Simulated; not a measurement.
# W4Te8Se, a composed functional: a self-consistent calculation at fixed positions

Program: an electronic-structure code (development build), plane waves with its own PAW datasets. The cell is a crystal's, with a point defect. It was generated, and needn't be a real material.

## Input

Lengths are in Å, energies in eV and positions fractional. Keys for the starting density, mixing and convergence are left out.

```yaml
crystal:
  lattice:
    - [6.283707, -0.022382, -0.043256]
    - [-0.012456, 3.509935, 0.003252]
    - [-0.096881, 0.013089, 13.943847]
  atoms:
    - { symbol: W, position: [0.536946, 0.006571, 0.988266] }
    - { symbol: W, position: [0.474015, 0.484882, 0.481923] }
    - { symbol: W, position: [0.891996, 0.48866, 0.00094] }
    - { symbol: W, position: [0.096497, 0.010226, 0.511141] }
    - { symbol: Te, position: [0.310267, 0.499028, 0.091106] }
    - { symbol: Te, position: [0.710381, 0.996131, 0.595404] }
    - { symbol: Te, position: [0.340106, 0.988781, 0.348468] }
    - { symbol: Te, position: [0.653712, 0.500253, 0.850811] }
    - { symbol: Te, position: [0.863244, 0.501318, 0.394692] }
    - { symbol: Te, position: [0.163493, 0.003598, 0.875161] }
    - { symbol: Te, position: [0.805413, 0.007778, 0.137241] }
    - { symbol: Te, position: [0.197537, 0.519947, 0.644858] }
    - { symbol: Se, position: [0.07794, 0.687213, 0.243612] }
kpoints:
  mp_grid: { grid: [3, 5, 2], shift: [0.0, 0.0, 0.5] }
magnetization:
  spin_polarized: false
scf:
  occupations: { method: cold, width: 0.0889 }
  lower_state_search: "off"
hamiltonian:
  pseudopotentials: { kind: paw }
  xc: { exchange: { rpw86: 0.23, b88: 0.77 }, correlation: lyp }
basis:
  ecutwfc: 420
```

## Result

- Free energy: -103180.9070 eV per cell, -7936.9928 eV per atom (its zero depends on the PAW datasets)
- Energy extrapolated to zero smearing: -103180.9078 eV per cell
- Valence electrons: 200
- k-points at the start of the run: 15
- Spin: not polarised

Electrons near each atom are the smooth valence density's integral over a sphere (radii in Å: W 1.40, Te 1.40, Se 1.40). The spheres may overlap, only waves up to 11 Å⁻¹ are summed, and the values aren't ionic charges.

| Atom | Electrons |
|---|---|
| W 1 | 12.66 |
| W 2 | 12.51 |
| W 3 | 12.56 |
| W 4 | 12.59 |
| Te 5 | 14.36 |
| Te 6 | 14.28 |
| Te 7 | 14.43 |
| Te 8 | 14.35 |
| Te 9 | 14.33 |
| Te 10 | 14.15 |
| Te 11 | 14.47 |
| Te 12 | 14.30 |
| Se 13 | 15.41 |

Long-wave Fourier components of the smooth valence density, as its integral over the cell times exp(-iG·r), in electrons:

| h k l | d, Å | Re | Im |
|---|---|---|---|
| 0 0 1 | 13.943 | 0.46 | -13.2 |
| 0 0 2 | 6.971 | 33.8 | 2.49 |
| 1 0 0 | 6.283 | 9.98 | -6.49 |
| 1 0 -1 | 5.758 | 1.47 | 21.2 |
| 1 0 1 | 5.699 | -8.13 | -1.65 |
| 1 0 -2 | 4.700 | -15.0 | 17.0 |
| 0 0 3 | 4.648 | -2.85 | 10.3 |
| 1 0 2 | 4.636 | -12.3 | 5.19 |
| 1 0 -3 | 3.761 | -6.41 | -18.3 |
| 1 0 3 | 3.712 | 1.28 | 4.02 |
| 0 1 0 | 3.510 | -4.41 | 10.2 |
| 0 0 4 | 3.486 | -26.6 | -8.80 |
| 0 1 1 | 3.405 | 8.82 | -2.14 |
| 0 1 -1 | 3.402 | -11.0 | -0.34 |

This state isn't known to be the ground state.
